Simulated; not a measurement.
# Ba2Si2ZnCd, r2SCAN: a self-consistent calculation at fixed positions

Program: an electronic-structure code (development build), plane waves with its own PAW datasets. The cell is a crystal's, with a point defect. It was generated, and needn't be a real material.

## Input

Lengths are in Å, energies in eV and positions fractional. Keys for the starting density, mixing and convergence are left out.

```yaml
crystal:
  lattice:
    - [2.190335, 3.911361, -0.027259]
    - [-2.218479, 3.927609, -0.021095]
    - [-0.013604, -0.061619, 10.117532]
  atoms:
    - { symbol: Ba, position: [0.960969, 0.016533, 0.990558] }
    - { symbol: Ba, position: [0.008378, 0.940613, 0.493621] }
    - { symbol: Si, position: [0.335914, 0.37099, 0.223423] }
    - { symbol: Si, position: [0.649848, 0.668493, 0.744554] }
    - { symbol: Zn, position: [0.388044, 0.329527, 0.743161] }
    - { symbol: Cd, position: [0.697747, 0.608967, 0.265573] }
kpoints:
  mp_grid: { grid: [5, 5, 2], shift: [0.0, 0.5, 0.0] }
magnetization:
  spin_polarized: false
scf:
  occupations: { method: fermi_dirac }
  lower_state_search: "off"
hamiltonian:
  pseudopotentials: { kind: paw }
  xc: r2scan
basis:
  ecutwfc: 500
```

## Result

- Free energy: -24802.8292 eV per cell, -4133.8049 eV per atom (its zero depends on the PAW datasets)
- Energy extrapolated to zero smearing: -24802.7929 eV per cell
- Valence electrons: 60
- k-points at the start of the run: 26
- Spin: not polarised

Electrons near each atom are the smooth valence density's integral over a sphere (radii in Å: Ba 1.40, Si 1.40, Zn 1.40, Cd 1.40). The spheres may overlap, only waves up to 11 Å⁻¹ are summed, and the values aren't ionic charges.

| Atom | Electrons |
|---|---|
| Ba 1 | 7.35 |
| Ba 2 | 7.35 |
| Si 3 | 3.29 |
| Si 4 | 3.17 |
| Zn 5 | 11.27 |
| Cd 6 | 18.97 |

Long-wave Fourier components of the smooth valence density, as its integral over the cell times exp(-iG·r), in electrons:

| h k l | d, Å | Re | Im |
|---|---|---|---|
| 0 0 1 | 10.117 | -1.90 | -7.35 |
| 0 0 2 | 5.059 | -19.7 | 2.66 |
| 1 1 0 | 3.919 | 1.08 | -2.83 |
| 0 1 0 | 3.855 | -9.31 | 3.05 |
| 1 0 0 | 3.831 | -4.65 | 9.33 |
| 1 1 -1 | 3.670 | 20.6 | -2.63 |
| 1 1 1 | 3.639 | -19.1 | 3.74 |
| 0 1 -1 | 3.606 | -13.4 | -10.6 |
| 0 1 1 | 3.598 | 16.3 | 4.56 |
| 1 0 -1 | 3.592 | -16.6 | 2.16 |
| 1 0 1 | 3.572 | 17.6 | -2.40 |
| 0 0 3 | 3.372 | 4.81 | 5.04 |
| 1 1 -2 | 3.117 | 10.9 | 5.84 |
| 1 1 2 | 3.080 | 17.5 | 5.87 |

This state isn't known to be the ground state.
